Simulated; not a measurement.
# B2Pd5Nd2, r2SCAN: a self-consistent calculation at fixed positions

Program: an electronic-structure code (development build), plane waves with its own PAW datasets. The cell is a crystal's, with a point defect. It was generated, and needn't be a real material.

## Input

Lengths are in Å, energies in eV and positions fractional. Keys for the starting density, mixing and convergence are left out.

```yaml
crystal:
  lattice:
    - [8.573789, -0.338806, -0.075749]
    - [-0.169403, 4.314694, -0.027545]
    - [-0.037874, -0.027545, 4.093927]
  atoms:
    - { symbol: B, position: [0.251497, 0.501064, 0.494611] }
    - { symbol: B, position: [0.750849, 0.510298, 0.509997] }
    - { symbol: Pd, position: [0.521079, 0.46, 0.539988] }
    - { symbol: Pd, position: [0.268037, 0.984983, 0.525707] }
    - { symbol: Pd, position: [0.747978, 0.980065, 0.534079] }
    - { symbol: Pd, position: [0.26286, 0.519837, 0.999929] }
    - { symbol: Pd, position: [0.733471, 0.496246, 0.033126] }
    - { symbol: Nd, position: [0.982855, 0.969455, 0.029967] }
    - { symbol: Nd, position: [0.515003, 0.995337, 0.953125] }
kpoints:
  mp_grid: { grid: [2, 4, 5], shift: [0.0, 0.5, 0.0] }
magnetization:
  spin_polarized: false
scf:
  occupations: { method: fermi_dirac }
  lower_state_search: standard
hamiltonian:
  pseudopotentials: { kind: paw }
  xc: r2scan
basis:
  ecutwfc: 500
```

## Result

- Free energy: -49929.4714 eV per cell, -5547.7190 eV per atom (its zero depends on the PAW datasets)
- Energy extrapolated to zero smearing: -49929.0704 eV per cell
- Valence electrons: 124
- k-points at the start of the run: 20
- Spin: not polarised

Electrons near each atom are the smooth valence density's integral over a sphere (radii in Å: B 1.15, Pd 1.40, Nd 1.40). The spheres may overlap, only waves up to 11 Å⁻¹ are summed, and the values aren't ionic charges.

| Atom | Electrons |
|---|---|
| B 1 | 2.99 |
| B 2 | 3.32 |
| Pd 3 | 17.76 |
| Pd 4 | 17.54 |
| Pd 5 | 17.71 |
| Pd 6 | 17.62 |
| Pd 7 | 17.81 |
| Nd 8 | 11.50 |
| Nd 9 | 11.79 |

Long-wave Fourier components of the smooth valence density, as its integral over the cell times exp(-iG·r), in electrons:

| h k l | d, Å | Re | Im |
|---|---|---|---|
| 1 0 0 | 8.553 | -22.1 | 4.83 |
| 0 1 0 | 4.304 | 0.29 | 3.24 |
| 2 0 0 | 4.276 | -28.9 | -1.24 |
| 0 0 1 | 4.093 | 0.00 | 6.90 |
| 1 -1 0 | 3.973 | 12.2 | -4.66 |
| 1 1 0 | 3.729 | 15.2 | 4.28 |
| 1 0 -1 | 3.720 | 10.9 | 6.86 |
| 1 0 1 | 3.665 | 13.5 | -7.59 |
| 2 -1 0 | 3.161 | 6.50 | 11.6 |
| 0 1 -1 | 2.987 | -19.8 | -1.84 |
| 2 0 -1 | 2.985 | 3.49 | -1.19 |
| 0 1 1 | 2.945 | -19.0 | 7.29 |
| 2 0 1 | 2.929 | 4.33 | 1.86 |
| 2 1 0 | 2.921 | 2.55 | 0.71 |

This state isn't known to be the ground state.
